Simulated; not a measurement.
# Mg2Bi2Eu, r2SCAN: a self-consistent calculation at fixed positions

Program: an electronic-structure code (development build), plane waves with its own PAW datasets. The cell is a known structure type with other elements put in, then strained and with its atoms displaced. It was generated, and needn't be a real material.

## Input

Lengths are in Å, energies in eV and positions fractional. Keys for the starting density, mixing and convergence are left out.

```yaml
crystal:
  lattice:
    - [2.365549, 4.118661, 0.013704]
    - [-2.415432, 4.14746, 0.018245]
    - [-0.007373, 0.02995, 7.817485]
  atoms:
    - { symbol: Mg, position: [0.39871, 0.331634, 0.644994] }
    - { symbol: Mg, position: [0.587233, 0.735434, 0.362324] }
    - { symbol: Bi, position: [0.38497, 0.27014, 0.227117] }
    - { symbol: Bi, position: [0.652335, 0.659897, 0.767144] }
    - { symbol: Eu, position: [0.043399, 0.947988, 0.981905] }
kpoints:
  mp_grid: { grid: [5, 4, 3], shift: [0.5, 0.0, 0.0] }
magnetization:
  spin_polarized: false
scf:
  occupations: { method: gaussian, width: 0.105 }
  lower_state_search: standard
hamiltonian:
  pseudopotentials: { kind: paw }
  xc: r2scan
basis:
  ecutwfc: 500
```

## Result

- Free energy: -37449.7904 eV per cell, -7489.9581 eV per atom (its zero depends on the PAW datasets)
- Energy extrapolated to zero smearing: -37449.7650 eV per cell
- Valence electrons: 67
- k-points at the start of the run: 31
- Spin: not polarised

Electrons near each atom are the smooth valence density's integral over a sphere (radii in Å: Mg 1.40, Bi 1.40, Eu 1.40). The spheres may overlap, only waves up to 11 Å⁻¹ are summed, and the values aren't ionic charges.

| Atom | Electrons |
|---|---|
| Mg 1 | 8.85 |
| Mg 2 | 8.90 |
| Bi 3 | 13.08 |
| Bi 4 | 13.12 |
| Eu 5 | 14.75 |

Long-wave Fourier components of the smooth valence density, as its integral over the cell times exp(-iG·r), in electrons:

| h k l | d, Å | Re | Im |
|---|---|---|---|
| 0 0 1 | 7.817 | 6.87 | 2.03 |
| 0 1 0 | 4.160 | -0.11 | 3.29 |
| 1 1 0 | 4.133 | -2.31 | 0.39 |
| 1 0 0 | 4.117 | -15.5 | -2.20 |
| 0 0 2 | 3.909 | -11.5 | 2.09 |
| 0 1 1 | 3.681 | 5.62 | -2.93 |
| 1 1 1 | 3.665 | 18.2 | 5.43 |
| 0 1 -1 | 3.664 | 19.5 | 7.46 |
| 1 0 1 | 3.646 | 9.93 | 0.07 |
| 1 1 -1 | 3.642 | 7.26 | -4.22 |
| 1 0 -1 | 3.639 | 24.2 | -5.81 |
| 0 1 2 | 2.856 | -2.39 | 8.34 |
| 1 1 2 | 2.851 | 32.2 | 1.05 |
| 0 1 -2 | 2.841 | 30.8 | 0.10 |

This state isn't known to be the ground state.
